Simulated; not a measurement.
# Nd2Mn4Si4, PBE +U: a self-consistent calculation at fixed positions

Program: an electronic-structure code (development build), plane waves with its own PAW datasets. The cell is strained, with displaced atoms. It was generated, and needn't be a real material.

## Input

Lengths are in Å, energies in eV and positions fractional. Keys for the starting density, mixing and convergence are left out.

```yaml
crystal:
  lattice:
    - [-2.004299, 1.921243, 5.372511]
    - [3.952502, 0.037195, -0.035462]
    - [0.074391, 7.877953, -0.045079]
  atoms:
    - { symbol: Nd, position: [0.963926, 0.928805, 0.010371] }
    - { symbol: Nd, position: [0.00949, 0.063342, 0.487678] }
    - { symbol: Mn, position: [0.563721, 0.252814, 0.610702] }
    - { symbol: Mn, position: [0.485708, 0.266565, 0.148059] }
    - { symbol: Mn, position: [0.506294, 0.799938, 0.880518] }
    - { symbol: Mn, position: [0.482967, 0.713721, 0.418335] }
    - { symbol: Si, position: [0.763879, 0.370551, 0.314166] }
    - { symbol: Si, position: [0.773033, 0.445133, 0.83657] }
    - { symbol: Si, position: [0.234118, 0.618142, 0.184987] }
    - { symbol: Si, position: [0.206344, 0.604091, 0.717806] }
kpoints:
  mp_grid: { grid: [4, 5, 3], shift: [0.5, 0.5, 0.5] }
magnetization:
  spin_polarized: true
scf:
  occupations: { method: fermi_dirac }
hamiltonian:
  pseudopotentials: { kind: paw }
  xc: pbe
  hubbard:
    projectors: all-electron-ortho-atomic
    sites:
      - { species: Mn, l: d, u_eff: 4.15 }
      - { species: Nd, l: f, u_eff: 3.3 }
basis:
  ecutwfc: 420
```

## Result

- Free energy: -32792.9028 eV per cell, -3279.2903 eV per atom (its zero depends on the PAW datasets)
- Energy extrapolated to zero smearing: -32792.8428 eV per cell
- Valence electrons: 104
- k-points at the start of the run: 30
- Spin: collinear
- Total spin moment of the cell: about -15.6 μB

Electrons near each atom are the smooth valence density's integral over a sphere (radii in Å: Nd 1.40, Mn 1.40, Si 1.40). The spheres may overlap, only waves up to 11 Å⁻¹ are summed, and the values aren't ionic charges. The spin moments are the program's own, from other spheres that don't overlap.

| Atom | Electrons | Spin moment, μB |
|---|---|---|
| Nd 1 | 11.73 | -2.91 |
| Nd 2 | 11.65 | 3.04 |
| Mn 3 | 14.55 | -3.69 |
| Mn 4 | 14.60 | -3.71 |
| Mn 5 | 14.54 | -3.76 |
| Mn 6 | 14.50 | -3.81 |
| Si 7 | 3.91 | 0.09 |
| Si 8 | 3.90 | 0.10 |
| Si 9 | 3.74 | 0.11 |
| Si 10 | 3.67 | 0.09 |

Long-wave Fourier components of the smooth valence density, as its integral over the cell times exp(-iG·r), in electrons:

| h k l | d, Å | Re | Im |
|---|---|---|---|
| 0 0 1 | 7.421 | -3.25 | -1.31 |
| 1 0 0 | 5.365 | -28.6 | 4.92 |
| 1 0 1 | 5.267 | -1.80 | -0.93 |
| 1 0 -1 | 3.786 | 7.17 | 0.13 |
| 1 -1 0 | 3.729 | 7.01 | 1.02 |
| 0 0 2 | 3.710 | 17.0 | 0.07 |
| 0 1 0 | 3.687 | 8.87 | -0.03 |
| 1 0 2 | 3.684 | 9.39 | 3.02 |
| 0 1 1 | 3.499 | -0.84 | 10.1 |
| 1 -1 1 | 3.466 | -2.36 | -12.7 |
| 1 -1 -1 | 3.213 | 4.79 | 3.14 |
| 0 1 -1 | 3.135 | 7.39 | 3.26 |
| 2 0 1 | 2.846 | 6.43 | 5.60 |
| 0 1 2 | 2.816 | -22.9 | 8.68 |

A later search on this cell and these settings reached a lower state, so the state above isn't the ground state. An open f shell has many self-consistent states, and a run often ends in a higher one.
